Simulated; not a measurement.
# BaNi2As2, PBE with spin-orbit coupling: a self-consistent calculation at fixed positions

Program: an electronic-structure code (development build), plane waves with its own PAW datasets. The cell is a known structure type with other elements put in, then strained and with its atoms displaced. It was generated, and needn't be a real material.

## Input

Lengths are in Å, energies in eV and positions fractional. Keys for the starting density, mixing and convergence are left out.

```yaml
crystal:
  lattice:
    - [-2.864198, 2.844065, -0.000162]
    - [0.001201, 2.844898, 6.614617]
    - [2.865283, 2.845158, 0.000408]
  atoms:
    - { symbol: Ba, position: [0.024356, 0.012845, 0.98765] }
    - { symbol: Ni, position: [0.751109, 0.525087, 0.230204] }
    - { symbol: Ni, position: [0.259792, 0.476904, 0.796126] }
    - { symbol: As, position: [0.666139, 0.699995, 0.621291] }
    - { symbol: As, position: [0.354056, 0.269966, 0.358167] }
kpoints:
  mp_grid: { grid: [5, 3, 5], shift: [0.5, 0.5, 0.5] }
magnetization:
  noncollinear: true
  spin_orbit: true
scf:
  occupations: { method: fermi_dirac }
hamiltonian:
  pseudopotentials: { kind: paw_fr }
  xc: pbe
basis:
  ecutwfc: 420
```

## Result

- Free energy: -27349.6570 eV per cell, -5469.9314 eV per atom (its zero depends on the PAW datasets)
- Energy extrapolated to zero smearing: -27349.5821 eV per cell
- Valence electrons: 76
- k-points at the start of the run: 38
- Spin: spinor wavefunctions, with every site's spin moment under 0.01 μB

Electrons near each atom are the smooth valence density's integral over a sphere (radii in Å: Ba 1.40, Ni 1.38, As 1.40). The spheres may overlap, only waves up to 11 Å⁻¹ are summed, and the values aren't ionic charges.

| Atom | Electrons |
|---|---|
| Ba 1 | 7.38 |
| Ni 2 | 17.59 |
| Ni 3 | 17.56 |
| As 4 | 14.20 |
| As 5 | 14.13 |

Long-wave Fourier components of the smooth valence density, as its integral over the cell times exp(-iG·r), in electrons:

| h k l | d, Å | Re | Im |
|---|---|---|---|
| 0 1 0 | 6.614 | -31.7 | -0.99 |
| 0 1 1 | 3.862 | -9.76 | -1.94 |
| 0 0 1 | 3.862 | -4.54 | -1.15 |
| 1 0 0 | 3.861 | -8.78 | 0.07 |
| 1 1 0 | 3.861 | -14.9 | -1.50 |
| 0 2 0 | 3.307 | 12.0 | -4.65 |
| 0 2 1 | 2.978 | 18.6 | 4.62 |
| 0 1 -1 | 2.978 | 11.0 | -0.74 |
| 1 -1 0 | 2.978 | 26.5 | -3.31 |
| 1 2 0 | 2.977 | 27.5 | 0.76 |
| 1 0 -1 | 2.865 | -3.95 | -4.46 |
| 1 1 1 | 2.845 | -3.83 | 4.64 |
| 1 -1 -1 | 2.629 | 21.4 | 2.49 |
| 1 1 -1 | 2.629 | 25.2 | 0.31 |

This state isn't known to be the ground state.
